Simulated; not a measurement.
# Ge2Ca4LiRhF6, r2SCAN: a self-consistent calculation at fixed positions

Program: an electronic-structure code (development build), plane waves with its own PAW datasets. The cell is a stack of two films. It was generated, and needn't be a real material.

## Input

Lengths are in Å, energies in eV and positions fractional. Keys for the starting density, mixing and convergence are left out.

```yaml
crystal:
  lattice:
    - [5.348501, -0.045129, -0.163019]
    - [-0.062251, 7.48446, -0.001794]
    - [-0.257676, -0.002056, 8.276274]
  atoms:
    - { symbol: Ge, position: [0.508285, 0.314222, 0.502108] }
    - { symbol: Ge, position: [0.511906, 0.792481, 0.089324] }
    - { symbol: Ca, position: [0.000726, 0.042247, 0.305184] }
    - { symbol: Ca, position: [0.010243, 0.543527, 0.297245] }
    - { symbol: Ca, position: [0.508992, 0.806045, 0.496117] }
    - { symbol: Ca, position: [0.485541, 0.335312, 0.114494] }
    - { symbol: Li, position: [0.018557, 0.38126, 0.68366] }
    - { symbol: Rh, position: [0.015536, 0.886567, 0.706837] }
    - { symbol: F, position: [0.137117, 0.664301, 0.70581] }
    - { symbol: F, position: [0.68601, 0.455785, 0.830881] }
    - { symbol: F, position: [0.205657, 0.363953, 0.906203] }
    - { symbol: F, position: [0.889343, 0.124588, 0.70769] }
    - { symbol: F, position: [0.82276, 0.853731, 0.905698] }
    - { symbol: F, position: [0.306785, 0.96654, 0.820526] }
kpoints:
  mp_grid: { grid: [4, 3, 2], shift: [0.5, 0.0, 0.5] }
magnetization:
  spin_polarized: false
scf:
  occupations: { method: cold, width: 0.0691 }
  lower_state_search: "off"
hamiltonian:
  pseudopotentials: { kind: paw }
  xc: r2scan
basis:
  ecutwfc: 500
```

## Result

- Free energy: -27369.9447 eV per cell, -1954.9960 eV per atom (its zero depends on the PAW datasets)
- Energy extrapolated to zero smearing: -27369.9468 eV per cell
- Valence electrons: 130
- k-points at the start of the run: 12
- Spin: not polarised

Electrons near each atom are the smooth valence density's integral over a sphere (radii in Å: Ge 1.40, Ca 1.40, Li 1.40, Rh 1.40, F 0.96). The spheres may overlap, only waves up to 11 Å⁻¹ are summed, and the values aren't ionic charges.

| Atom | Electrons |
|---|---|
| Ge 1 | 12.46 |
| Ge 2 | 12.38 |
| Ca 3 | 8.28 |
| Ca 4 | 8.31 |
| Ca 5 | 8.29 |
| Ca 6 | 8.34 |
| Li 7 | 2.73 |
| Rh 8 | 16.93 |
| F 9 | 6.80 |
| F 10 | 6.61 |
| F 11 | 6.68 |
| F 12 | 6.74 |
| F 13 | 6.66 |
| F 14 | 6.71 |

Long-wave Fourier components of the smooth valence density, as its integral over the cell times exp(-iG·r), in electrons:

| h k l | d, Å | Re | Im |
|---|---|---|---|
| 0 0 1 | 8.265 | -1.16 | 21.1 |
| 0 1 0 | 7.484 | 7.63 | 10.4 |
| 0 1 -1 | 5.551 | 3.99 | -4.53 |
| 0 1 1 | 5.544 | -7.88 | 17.6 |
| 1 0 0 | 5.340 | 1.50 | -2.26 |
| 1 0 -1 | 4.617 | -8.57 | -19.6 |
| 1 -1 0 | 4.382 | 13.2 | -6.13 |
| 1 0 1 | 4.365 | -3.99 | 19.3 |
| 1 1 0 | 4.313 | 13.5 | 8.91 |
| 0 0 2 | 4.132 | -13.1 | -0.70 |
| 1 -1 -1 | 3.954 | -6.20 | 5.88 |
| 1 1 -1 | 3.905 | -6.20 | -23.3 |
| 1 -1 1 | 3.794 | 16.9 | 12.8 |
| 1 1 1 | 3.747 | -20.0 | 5.15 |

This state isn't known to be the ground state.
